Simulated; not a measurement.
# SbAu2Pb, revPBE: a self-consistent calculation at fixed positions

Program: an electronic-structure code (development build), plane waves with its own PAW datasets. The cell is a known structure type with other elements put in, at an estimated volume, with no exact symmetry. It was generated, and needn't be a real material.

## Input

Lengths are in Å, energies in eV and positions fractional. Keys for the starting density, mixing and convergence are left out.

```yaml
crystal:
  lattice:
    - [0.10937692, 3.67394471, 3.71860988]
    - [3.60561728, 0.08880799, 3.73917881]
    - [3.6027166, 3.69161396, 0.09170867]
  atoms:
    - { symbol: Sb, position: [0.497589, 0.507181, 0.520139] }
    - { symbol: Au, position: [0.244648, 0.26361, 0.243169] }
    - { symbol: Au, position: [0.752153, 0.74332, 0.747392] }
    - { symbol: Pb, position: [0.019666, 0.98709, 0.004514] }
kpoints:
  mp_grid: { grid: [5, 4, 4], shift: [0.5, 0.5, 0.0] }
magnetization:
  spin_polarized: false
scf:
  occupations: { method: fermi_dirac }
  lower_state_search: "off"
hamiltonian:
  pseudopotentials: { kind: paw }
  xc: revpbe
basis:
  ecutwfc: 420
```

## Result

- Free energy: -44726.6316 eV per cell, -11181.6579 eV per atom (its zero depends on the PAW datasets)
- Energy extrapolated to zero smearing: -44726.6061 eV per cell
- Valence electrons: 67
- k-points at the start of the run: 40
- Spin: not polarised

Electrons near each atom are the smooth valence density's integral over a sphere (radii in Å: Sb 1.40, Au 1.40, Pb 1.40). The spheres may overlap, only waves up to 11 Å⁻¹ are summed, and the values aren't ionic charges.

| Atom | Electrons |
|---|---|
| Sb 1 | 12.90 |
| Au 2 | 17.75 |
| Au 3 | 17.75 |
| Pb 4 | 11.95 |

Long-wave Fourier components of the smooth valence density, as its integral over the cell times exp(-iG·r), in electrons:

| h k l | d, Å | Re | Im |
|---|---|---|---|
| 1 1 1 | 4.295 | -0.33 | 1.05 |
| 0 1 0 | 4.157 | -3.13 | 1.32 |
| 0 0 1 | 4.154 | -0.78 | 1.12 |
| 1 0 0 | 4.123 | -0.64 | -1.35 |
| 1 1 0 | 3.681 | -8.13 | -0.36 |
| 1 0 1 | 3.637 | -8.23 | -3.55 |
| 0 1 1 | 3.547 | -8.13 | -1.46 |
| 2 1 1 | 2.612 | 34.4 | -1.73 |
| 1 2 1 | 2.594 | 34.0 | -1.56 |
| 1 1 2 | 2.577 | 33.7 | -1.78 |
| 0 1 -1 | 2.563 | 33.7 | 0.25 |
| 1 0 -1 | 2.516 | 33.0 | 0.10 |
| 1 -1 0 | 2.503 | 32.7 | -0.14 |
| 2 2 1 | 2.247 | -2.56 | 0.65 |

This state isn't known to be the ground state.
